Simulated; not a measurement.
# CdN3O6Rb, a composed functional: a self-consistent calculation at fixed positions

Program: an electronic-structure code (development build), plane waves with its own PAW datasets. The cell is a slab in vacuum. It was generated, and needn't be a real material.

## Input

Lengths are in Å, energies in eV and positions fractional. Keys for the starting density, mixing and convergence are left out.

```yaml
crystal:
  lattice:
    - [5.283277, 0.0, 0.0]
    - [0.11049, -5.236895, 0.0]
    - [0.0, 0.0, 21.04701436]
  atoms:
    - { symbol: Cd, position: [0.042532, 0.031674, 0.53570945] }
    - { symbol: "N", position: [0.469337, 0.046971, 0.54675998] }
    - { symbol: "N", position: [0.084275, 0.032753, 0.40385776] }
    - { symbol: "N", position: [0.03222, 0.449989, 0.55547729] }
    - { symbol: O, position: [0.591909, 0.053986, 0.49701104] }
    - { symbol: O, position: [0.075657, 0.840207, 0.42825322] }
    - { symbol: O, position: [0.836516, 0.588233, 0.55214289] }
    - { symbol: O, position: [0.580981, 0.062603, 0.59614224] }
    - { symbol: O, position: [0.063822, 0.225391, 0.43149321] }
    - { symbol: O, position: [0.261549, 0.587359, 0.55238294] }
    - { symbol: Rb, position: [0.560832, 0.544261, 0.41813656] }
kpoints:
  mp_grid: { grid: [4, 4, 1], shift: [0.5, 0.0, 0.0] }
magnetization:
  spin_polarized: false
scf:
  occupations: { method: fermi_dirac }
  lower_state_search: "off"
hamiltonian:
  pseudopotentials: { kind: paw }
  xc: { exchange: { rpbe: 0.34, rpw86: 0.66 }, correlation: lda }
efield:
  axis: 3
  dipole_correction: true
  amplitude: -0.236
basis:
  ecutwfc: 420
```

## Result

- Free energy: -16328.8951 eV per cell, -1484.4450 eV per atom (its zero depends on the PAW datasets)
- Energy extrapolated to zero smearing: -16328.8948 eV per cell
- Valence electrons: 80
- k-points at the start of the run: 8
- Spin: not polarised

Electrons near each atom are the smooth valence density's integral over a sphere (radii in Å: Cd 1.40, N 1.02, O 0.95, Rb 1.40). The spheres may overlap, only waves up to 11 Å⁻¹ are summed, and the values aren't ionic charges.

| Atom | Electrons |
|---|---|
| Cd 1 | 18.63 |
| N 2 | 6.34 |
| N 3 | 6.88 |
| N 4 | 5.57 |
| O 5 | 6.04 |
| O 6 | 6.28 |
| O 7 | 5.92 |
| O 8 | 6.04 |
| O 9 | 6.19 |
| O 10 | 5.65 |
| Rb 11 | 7.43 |

Long-wave Fourier components of the smooth valence density, as its integral over the cell times exp(-iG·r), in electrons:

| h k l | d, Å | Re | Im |
|---|---|---|---|
| 0 0 1 | 21.047 | -73.4 | 2.55 |
| 0 0 2 | 10.524 | 55.6 | -5.98 |
| 0 0 3 | 7.016 | -31.9 | 10.6 |
| 1 0 0 | 5.282 | 17.0 | -5.80 |
| 0 0 4 | 5.262 | 8.80 | -15.8 |
| 0 1 0 | 5.237 | 19.3 | -4.01 |
| 1 0 1 | 5.123 | -18.0 | 4.00 |
| 1 0 -1 | 5.123 | -14.6 | 6.89 |
| 0 1 1 | 5.082 | -17.1 | 6.07 |
| 0 1 -1 | 5.082 | -19.1 | 1.39 |
| 1 0 2 | 4.721 | 16.7 | -2.98 |
| 1 0 -2 | 4.721 | 11.8 | -5.87 |
| 0 1 2 | 4.688 | 13.5 | -7.14 |
| 0 1 -2 | 4.688 | 16.5 | 1.05 |

This state isn't known to be the ground state.
